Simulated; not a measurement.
# FeSi2, a composed functional: a self-consistent calculation at fixed positions

Program: an electronic-structure code (development build), plane waves with its own PAW datasets. The cell is strained, with displaced atoms. It was generated, and needn't be a real material.

## Input

Lengths are in Å, energies in eV and positions fractional. Keys for the starting density, mixing and convergence are left out.

```yaml
crystal:
  lattice:
    - [2.662743, 0.002409, 0.009644]
    - [0.002409, 2.66697, 0.007175]
    - [0.018411, 0.013698, 5.107166]
  atoms:
    - { symbol: Fe, position: [0.456389, 0.57023, 0.012992], spin: 4.0 }
    - { symbol: Si, position: [0.954432, 0.982476, 0.352564] }
    - { symbol: Si, position: [0.977712, 0.930377, 0.694572] }
kpoints:
  mp_grid: { grid: [7, 7, 4], shift: [0, 0, 0] }
magnetization:
  spin_polarized: true
scf:
  occupations: { method: fermi_dirac }
hamiltonian:
  pseudopotentials: { kind: paw }
  xc:
    exchange: pbe
    correlation: pbe
    exx: { coeff: 0.106, omega: 0.104 }
basis:
  ecutwfc: 420
```

## Result

- Free energy: -5748.0855 eV per cell, -1916.0285 eV per atom (its zero depends on the PAW datasets)
- Energy extrapolated to zero smearing: -5748.0644 eV per cell
- Valence electrons: 24
- k-points at the start of the run: 99
- Spin: collinear
- Total spin moment of the cell: about 1.4 μB

Electrons near each atom are the smooth valence density's integral over a sphere (radii in Å: Fe 1.40, Si 1.40). The spheres may overlap, only waves up to 11 Å⁻¹ are summed, and the values aren't ionic charges. The spin moments are the program's own, from other spheres that don't overlap.

| Atom | Electrons | Spin moment, μB |
|---|---|---|
| Fe 1 | 16.18 | 1.62 |
| Si 2 | 4.21 | -0.02 |
| Si 3 | 4.35 | -0.02 |

Long-wave Fourier components of the smooth valence density, as its integral over the cell times exp(-iG·r), in electrons:

| h k l | d, Å | Re | Im |
|---|---|---|---|
| 0 0 1 | 5.107 | 11.6 | -0.76 |
| 0 1 0 | 2.667 | -8.19 | 5.08 |
| 1 0 0 | 2.663 | -8.76 | -2.57 |
| 0 0 2 | 2.554 | 9.74 | -1.51 |
| 0 1 1 | 2.369 | -9.08 | 4.84 |
| 1 0 1 | 2.368 | -10.0 | -1.90 |
| 0 1 -1 | 2.359 | -9.40 | 3.30 |
| 1 0 -1 | 2.354 | -9.59 | -3.57 |
| 1 1 0 | 1.886 | 7.76 | -1.30 |
| 1 -1 0 | 1.883 | 5.92 | 5.14 |
| 1 0 2 | 1.850 | -7.32 | -0.87 |
| 0 1 2 | 1.849 | -6.16 | 4.33 |
| 0 1 -2 | 1.839 | -7.01 | 2.21 |
| 1 0 -2 | 1.836 | -6.68 | -3.09 |

This state isn't known to be the ground state.
